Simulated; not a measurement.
# ZnLa, r2SCAN: a self-consistent calculation at fixed positions

Program: an electronic-structure code (development build), plane waves with its own PAW datasets. The cell is a known structure type with other elements put in, at an estimated volume. It was generated, and needn't be a real material.

## Input

Lengths are in Å, energies in eV and positions fractional. Keys for the starting density, mixing and convergence are left out.

```yaml
crystal:
  lattice:
    - [3.709562, 0.0, 0.0]
    - [0.0, 3.709562, 0.0]
    - [0.0, 0.0, 3.709562]
  atoms:
    - { symbol: Zn, position: [0.5, 0.5, 0.5] }
    - { symbol: La, position: [0.0, 0.0, 0.0] }
kpoints:
  mp_grid: { grid: [5, 5, 5], shift: [0.0, 0.0, 0.0] }
magnetization:
  spin_polarized: false
scf:
  occupations: { method: methfessel_paxton, width: 0.0431 }
  lower_state_search: "off"
hamiltonian:
  pseudopotentials: { kind: paw }
  xc: r2scan
basis:
  ecutwfc: 500
```

## Result

- Free energy: -9591.0288 eV per cell, -4795.5144 eV per atom (its zero depends on the PAW datasets)
- Energy extrapolated to zero smearing: -9591.0285 eV per cell
- Valence electrons: 23
- k-points at the start of the run: 10
- Spin: not polarised

Electrons near each atom are the smooth valence density's integral over a sphere (radii in Å: Zn 1.40, La 1.40). The spheres may overlap, only waves up to 11 Å⁻¹ are summed, and the values aren't ionic charges.

| Atom | Electrons |
|---|---|
| Zn 1 | 11.29 |
| La 2 | 8.27 |

Long-wave Fourier components of the smooth valence density, as its integral over the cell times exp(-iG·r), in electrons:

| h k l | d, Å | Re | Im |
|---|---|---|---|
| 0 0 1 | 3.710 | -4.02 | 0.00 |
| 0 1 0 | 3.710 | -4.02 | 0.00 |
| 1 0 0 | 3.710 | -4.02 | 0.00 |
| 0 1 1 | 2.623 | 10.8 | 0.00 |
| 0 1 -1 | 2.623 | 10.8 | 0.00 |
| 1 0 1 | 2.623 | 10.8 | 0.00 |
| 1 0 -1 | 2.623 | 10.8 | 0.00 |
| 1 1 0 | 2.623 | 10.8 | 0.00 |
| 1 -1 0 | 2.623 | 10.8 | 0.00 |
| 1 1 1 | 2.142 | -4.80 | 0.00 |
| 1 1 -1 | 2.142 | -4.80 | 0.00 |
| 1 -1 1 | 2.142 | -4.80 | 0.00 |
| 1 -1 -1 | 2.142 | -4.80 | 0.00 |
| 0 0 2 | 1.855 | 6.97 | 0.00 |

This state isn't known to be the ground state.
